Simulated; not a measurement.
# Cs3Cl9Mn3, r2SCAN: a self-consistent calculation at fixed positions

Program: an electronic-structure code (development build), plane waves with its own PAW datasets. The cell matches entry 2107040 of the Crystallography Open Database, at 1.020 times its volume per atom.

## Input

Lengths are in Å, energies in eV and positions fractional. Keys for the starting density, mixing and convergence are left out.

```yaml
crystal:
  lattice:
    - [3.66978719, 2.11875088, 9.16759153]
    - [-3.66978719, 2.11875088, 9.16759153]
    - [0.0, -4.23750176, 9.16759153]
  atoms:
    - { symbol: Cs, position: [0.2185, 0.2185, 0.2185] }
    - { symbol: Cs, position: [0.7815, 0.7815, 0.7815] }
    - { symbol: Cl, position: [0.7154, 0.2426, 0.7154] }
    - { symbol: Cl, position: [0.7154, 0.7154, 0.2426] }
    - { symbol: Cl, position: [0.2426, 0.7154, 0.7154] }
    - { symbol: Cl, position: [0.2846, 0.7574, 0.2846] }
    - { symbol: Cl, position: [0.7574, 0.2846, 0.2846] }
    - { symbol: Cl, position: [0.2846, 0.2846, 0.7574] }
    - { symbol: Cs, position: [0.0, 0.0, 0.0] }
    - { symbol: Mn, position: [0.3836, 0.3836, 0.3836] }
    - { symbol: Mn, position: [0.6164, 0.6164, 0.6164] }
    - { symbol: Mn, position: [0.5, 0.5, 0.5] }
    - { symbol: Cl, position: [0.5, 0.5, 0.0] }
    - { symbol: Cl, position: [0.0, 0.5, 0.5] }
    - { symbol: Cl, position: [0.5, 0.0, 0.5] }
kpoints:
  mp_grid: { grid: [3, 3, 3], shift: [0.5, 0.5, 0.5] }
magnetization:
  spin_polarized: false
scf:
  occupations: { method: fermi_dirac }
  lower_state_search: "off"
hamiltonian:
  pseudopotentials: { kind: paw }
  xc: r2scan
basis:
  ecutwfc: 500
```

## Result

- Free energy: -38539.4155 eV per cell, -2569.2944 eV per atom (its zero depends on the PAW datasets)
- Energy extrapolated to zero smearing: -38539.1386 eV per cell
- Valence electrons: 135
- k-points at the start of the run: 6
- Spin: not polarised

Electrons near each atom are the smooth valence density's integral over a sphere (radii in Å: Cs 1.40, Cl 1.28, Mn 1.40). The spheres may overlap, only waves up to 11 Å⁻¹ are summed, and the values aren't ionic charges.

| Atom | Electrons |
|---|---|
| Cs 1 | 6.67 |
| Cs 2 | 6.67 |
| Cl 3 | 6.20 |
| Cl 4 | 6.20 |
| Cl 5 | 6.20 |
| Cl 6 | 6.20 |
| Cl 7 | 6.20 |
| Cl 8 | 6.20 |
| Cs 9 | 6.67 |
| Mn 10 | 13.95 |
| Mn 11 | 13.95 |
| Mn 12 | 13.97 |
| Cl 13 | 6.22 |
| Cl 14 | 6.22 |
| Cl 15 | 6.22 |

Long-wave Fourier components of the smooth valence density, as its integral over the cell times exp(-iG·r), in electrons:

| h k l | d, Å | Re | Im |
|---|---|---|---|
| 1 1 1 | 9.168 | 2.93 | 0.00 |
| 0 0 1 | 6.193 | -34.8 | 0.00 |
| 0 1 0 | 6.193 | -34.8 | 0.00 |
| 1 0 0 | 6.193 | -34.8 | 0.00 |
| 0 1 1 | 5.770 | 16.8 | 0.00 |
| 1 1 0 | 5.770 | 16.8 | 0.00 |
| 1 0 1 | 5.770 | 16.8 | 0.00 |
| 1 2 1 | 4.667 | -11.2 | 0.00 |
| 1 1 2 | 4.667 | -11.2 | 0.00 |
| 2 1 1 | 4.667 | -11.2 | 0.00 |
| 2 2 2 | 4.584 | 3.57 | 0.00 |
| 1 2 2 | 4.159 | 11.4 | 0.00 |
| 2 2 1 | 4.159 | 11.4 | 0.00 |
| 2 1 2 | 4.159 | 11.4 | 0.00 |

This state isn't known to be the ground state.
